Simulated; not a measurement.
# Cr2O2Br2, B3LYP: a self-consistent calculation at fixed positions

Program: an electronic-structure code (development build), plane waves with its own PAW datasets. The cell matches entry 1534386 of the Crystallography Open Database, at 1.017 times its volume per atom.

## Input

Lengths are in Å, energies in eV and positions fractional. Keys for the starting density, mixing and convergence are left out.

```yaml
crystal:
  lattice:
    - [3.885258, 0.0, 0.0]
    - [0.0, 3.250622, 0.0]
    - [0.0, 0.0, 8.408169]
  atoms:
    - { symbol: Cr, position: [0.25, 0.25, 0.102], spin: 3.0 }
    - { symbol: Cr, position: [0.75, 0.75, 0.898], spin: 3.0 }
    - { symbol: O, position: [0.25, 0.75, 0.965] }
    - { symbol: O, position: [0.75, 0.25, 0.035] }
    - { symbol: Br, position: [0.25, 0.75, 0.32] }
    - { symbol: Br, position: [0.75, 0.25, 0.68] }
kpoints:
  mp_grid: { grid: [3, 3, 1], shift: [0, 0, 0] }
magnetization:
  spin_polarized: true
scf:
  occupations: { method: cold, width: 0.1373 }
hamiltonian:
  pseudopotentials: { kind: paw }
  xc: b3lyp
basis:
  ecutwfc: 420
```

## Result

The hybrid ran on the mesh above. Its free energy and density were then corrected to a 5×6×2 mesh, by adding the change that a BLYP run showed between the two meshes.

- Free energy: -13498.2178 eV per cell, -2249.7030 eV per atom (its zero depends on the PAW datasets)
- Valence electrons: 54
- k-points at the start of the run: 4
- Spin: collinear
- Total spin moment of the cell: about 6.0 μB

Electrons near each atom are the smooth valence density's integral over a sphere (radii in Å: Cr 1.40, O 0.95, Br 1.40). The spheres may overlap, only waves up to 11 Å⁻¹ are summed, and the values aren't ionic charges. The spin moments are the program's own, from other spheres that don't overlap.

| Atom | Electrons | Spin moment, μB |
|---|---|---|
| Cr 1 | 13.71 | 2.47 |
| Cr 2 | 13.71 | 2.47 |
| O 3 | 5.81 | 0.03 |
| O 4 | 5.81 | 0.03 |
| Br 5 | 6.20 | -0.01 |
| Br 6 | 6.20 | -0.01 |

Long-wave Fourier components of the smooth valence density, as its integral over the cell times exp(-iG·r), in electrons:

| h k l | d, Å | Re | Im |
|---|---|---|---|
| 0 0 1 | 8.408 | 26.9 | 0.00 |
| 0 0 2 | 4.204 | 9.90 | 0.00 |
| 1 0 1 | 3.527 | -16.6 | 0.00 |
| 1 0 -1 | 3.527 | 16.6 | 0.00 |
| 0 1 1 | 3.032 | -7.77 | 0.00 |
| 0 1 -1 | 3.032 | 7.77 | 0.00 |
| 1 0 2 | 2.853 | -9.61 | 0.00 |
| 1 0 -2 | 2.853 | 9.61 | 0.00 |
| 0 0 3 | 2.803 | 5.57 | 0.00 |
| 0 1 2 | 2.572 | -22.6 | 0.00 |
| 0 1 -2 | 2.572 | 22.6 | 0.00 |
| 1 1 0 | 2.493 | -4.67 | 0.00 |
| 1 -1 0 | 2.493 | 4.67 | 0.00 |
| 1 1 1 | 2.390 | -6.61 | 0.00 |

This state isn't known to be the ground state. A hybrid can settle in a wrong state on a partly filled d or f shell, so these values are doubtful.
